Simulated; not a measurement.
# Na3, PBE: a self-consistent calculation at fixed positions

Program: an electronic-structure code (development build), plane waves with its own PAW datasets. The cell is a crystal's, with a point defect. It was generated, and needn't be a real material.

## Input

Lengths are in Å, energies in eV and positions fractional. Keys for the starting density, mixing and convergence are left out.

```yaml
crystal:
  lattice:
    - [4.649509, 0.043839, -0.145895]
    - [0.043839, 4.631026, 0.061066]
    - [-0.145895, 0.061066, 4.728774]
  atoms:
    - { symbol: Na, position: [0.501672, 0.995944, 0.998449] }
    - { symbol: Na, position: [0.003062, 0.518592, 0.006592] }
    - { symbol: Na, position: [0.990468, 0.987784, 0.499302] }
kpoints:
  mp_grid: { grid: [4, 4, 4], shift: [0.0, 0.5, 0.5] }
magnetization:
  spin_polarized: false
scf:
  occupations: { method: gaussian, width: 0.026 }
  lower_state_search: "off"
hamiltonian:
  pseudopotentials: { kind: paw }
  xc: pbe
basis:
  ecutwfc: 420
```

## Result

- Free energy: -4458.6927 eV per cell, -1486.2309 eV per atom (its zero depends on the PAW datasets)
- Energy extrapolated to zero smearing: -4458.6923 eV per cell
- Valence electrons: 27
- k-points at the start of the run: 32
- Spin: not polarised

Electrons near each atom are the smooth valence density's integral over a sphere (radii in Å: Na 1.40). The spheres may overlap, only waves up to 11 Å⁻¹ are summed, and the values aren't ionic charges.

| Atom | Electrons |
|---|---|
| Na 1 | 8.28 |
| Na 2 | 8.28 |
| Na 3 | 8.27 |

Long-wave Fourier components of the smooth valence density, as its integral over the cell times exp(-iG·r), in electrons:

| h k l | d, Å | Re | Im |
|---|---|---|---|
| 0 0 1 | 4.721 | 7.67 | -0.28 |
| 1 0 0 | 4.642 | 7.62 | 0.39 |
| 0 1 0 | 4.629 | 7.66 | 1.67 |
| 1 0 -1 | 3.418 | -6.86 | -0.09 |
| 0 1 1 | 3.351 | -6.72 | 0.77 |
| 1 1 0 | 3.311 | -6.79 | 1.76 |
| 0 1 -1 | 3.261 | -6.73 | 0.13 |
| 1 -1 0 | 3.245 | -6.71 | -0.54 |
| 1 0 1 | 3.211 | -6.72 | -0.84 |
| 1 -1 -1 | 2.756 | -19.1 | -0.46 |
| 1 1 -1 | 2.744 | -19.1 | -0.27 |
| 1 1 1 | 2.679 | -18.8 | 0.07 |
| 1 -1 1 | 2.599 | -18.7 | -0.11 |
| 0 0 2 | 2.360 | 17.8 | -0.32 |

This state isn't known to be the ground state.
